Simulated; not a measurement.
# N2SbTh2, r2SCAN: a self-consistent calculation at fixed positions

Program: an electronic-structure code (development build), plane waves with its own PAW datasets. The cell matches entry 2106251 of the Crystallography Open Database, at 0.976 times its volume per atom.

## Input

Lengths are in Å, energies in eV and positions fractional. Keys for the starting density, mixing and convergence are left out.

```yaml
crystal:
  lattice:
    - [0.0, 4.016376, 0.0]
    - [4.016376, 0.0, 0.0]
    - [2.008188, 2.008188, -6.730332]
  atoms:
    - { symbol: "N", position: [0.25, 0.75, 0.5] }
    - { symbol: "N", position: [0.75, 0.25, 0.5] }
    - { symbol: Sb, position: [0.0, 0.0, 0.0] }
    - { symbol: Th, position: [0.344, 0.344, 0.312] }
    - { symbol: Th, position: [0.656, 0.656, 0.688] }
kpoints:
  mp_grid: { grid: [5, 5, 3], shift: [0.5, 0.5, 0.0] }
magnetization:
  spin_polarized: false
scf:
  occupations: { method: fermi_dirac }
  lower_state_search: "off"
hamiltonian:
  pseudopotentials: { kind: paw }
  xc: r2scan
basis:
  ecutwfc: 500
```

## Result

- Free energy: -33766.1793 eV per cell, -6753.2359 eV per atom (its zero depends on the PAW datasets)
- Energy extrapolated to zero smearing: -33766.1213 eV per cell
- Valence electrons: 49
- k-points at the start of the run: 24
- Spin: not polarised

Electrons near each atom are the smooth valence density's integral over a sphere (radii in Å: N 1.02, Sb 1.40, Th 1.40). The spheres may overlap, only waves up to 11 Å⁻¹ are summed, and the values aren't ionic charges.

| Atom | Electrons |
|---|---|
| N 1 | 4.98 |
| N 2 | 4.98 |
| Sb 3 | 13.17 |
| Th 4 | 8.63 |
| Th 5 | 8.63 |

Long-wave Fourier components of the smooth valence density, as its integral over the cell times exp(-iG·r), in electrons:

| h k l | d, Å | Re | Im |
|---|---|---|---|
| 0 0 1 | 6.730 | -3.36 | 0.00 |
| 0 1 0 | 3.849 | 4.33 | 0.00 |
| 0 1 1 | 3.849 | 4.33 | 0.00 |
| 1 0 0 | 3.849 | 4.33 | 0.00 |
| 1 0 1 | 3.849 | 4.33 | 0.00 |
| 0 0 2 | 3.365 | 10.7 | 0.00 |
| 0 1 2 | 2.993 | 16.4 | 0.00 |
| 0 1 -1 | 2.993 | 16.4 | 0.00 |
| 1 0 2 | 2.993 | 16.4 | 0.00 |
| 1 0 -1 | 2.993 | 16.4 | 0.00 |
| 1 1 1 | 2.840 | 8.55 | 0.00 |
| 1 -1 0 | 2.840 | 8.55 | 0.00 |
| 1 1 0 | 2.617 | 11.9 | 0.00 |
| 1 1 2 | 2.617 | 11.9 | 0.00 |

This state isn't known to be the ground state.
